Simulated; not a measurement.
# CsFAg5S2, LC-ωPBE: a self-consistent calculation at fixed positions

Program: an electronic-structure code (development build), plane waves with its own PAW datasets. The cell is a known structure type with other elements put in, at an estimated volume. It was generated, and needn't be a real material.

## Input

Lengths are in Å, energies in eV and positions fractional. Keys for the starting density, mixing and convergence are left out.

```yaml
crystal:
  lattice:
    - [4.085581, 0.0, 0.0]
    - [0.0, 4.085581, 0.0]
    - [0.0, 0.0, 10.706283]
  atoms:
    - { symbol: Cs, position: [0.5, 0.5, 0.5] }
    - { symbol: F, position: [0.5, 0.5, 0.0] }
    - { symbol: Ag, position: [0.0, 0.0, 0.0] }
    - { symbol: Ag, position: [0.0, 0.5, 0.1962] }
    - { symbol: Ag, position: [0.5, 0.0, 0.1962] }
    - { symbol: Ag, position: [0.0, 0.5, 0.8038] }
    - { symbol: Ag, position: [0.5, 0.0, 0.8038] }
    - { symbol: S, position: [0.0, 0.0, 0.32073] }
    - { symbol: S, position: [0.0, 0.0, 0.67927] }
kpoints:
  mp_grid: { grid: [3, 3, 1], shift: [0, 0, 0] }
magnetization:
  spin_polarized: false
scf:
  occupations: { method: fermi_dirac }
hamiltonian:
  pseudopotentials: { kind: paw }
  xc: lc_wpbe
basis:
  ecutwfc: 420
```

## Result

The hybrid ran on the mesh above. Its free energy and density were then corrected to a 5×5×2 mesh, by adding the change that a PBE run showed between the two meshes.

- Free energy: -46229.7432 eV per cell, -5136.6381 eV per atom (its zero depends on the PAW datasets)
- Valence electrons: 123
- k-points at the start of the run: 3
- Spin: not polarised

Electrons near each atom are the smooth valence density's integral over a sphere (radii in Å: Cs 1.40, F 0.96, Ag 1.40, S 1.32). The spheres may overlap, only waves up to 11 Å⁻¹ are summed, and the values aren't ionic charges.

| Atom | Electrons |
|---|---|
| Cs 1 | 6.71 |
| F 2 | 6.59 |
| Ag 3 | 17.92 |
| Ag 4 | 18.14 |
| Ag 5 | 18.14 |
| Ag 6 | 18.14 |
| Ag 7 | 18.14 |
| S 8 | 5.51 |
| S 9 | 5.51 |

Long-wave Fourier components of the smooth valence density, as its integral over the cell times exp(-iG·r), in electrons:

| h k l | d, Å | Re | Im |
|---|---|---|---|
| 0 0 1 | 10.706 | 36.5 | 0.00 |
| 0 0 2 | 5.353 | -28.1 | 0.00 |
| 0 1 0 | 4.086 | 11.9 | 0.00 |
| 1 0 0 | 4.086 | 11.9 | 0.00 |
| 0 1 1 | 3.817 | 9.66 | 0.00 |
| 0 1 -1 | 3.817 | 9.66 | 0.00 |
| 1 0 1 | 3.817 | 9.66 | 0.00 |
| 1 0 -1 | 3.817 | 9.66 | 0.00 |
| 0 0 3 | 3.569 | -25.0 | 0.00 |
| 0 1 2 | 3.248 | 0.35 | 0.00 |
| 0 1 -2 | 3.248 | 0.35 | 0.00 |
| 1 0 2 | 3.248 | 0.35 | 0.00 |
| 1 0 -2 | 3.248 | 0.35 | 0.00 |
| 1 1 0 | 2.889 | -23.8 | 0.00 |

This state isn't known to be the ground state.
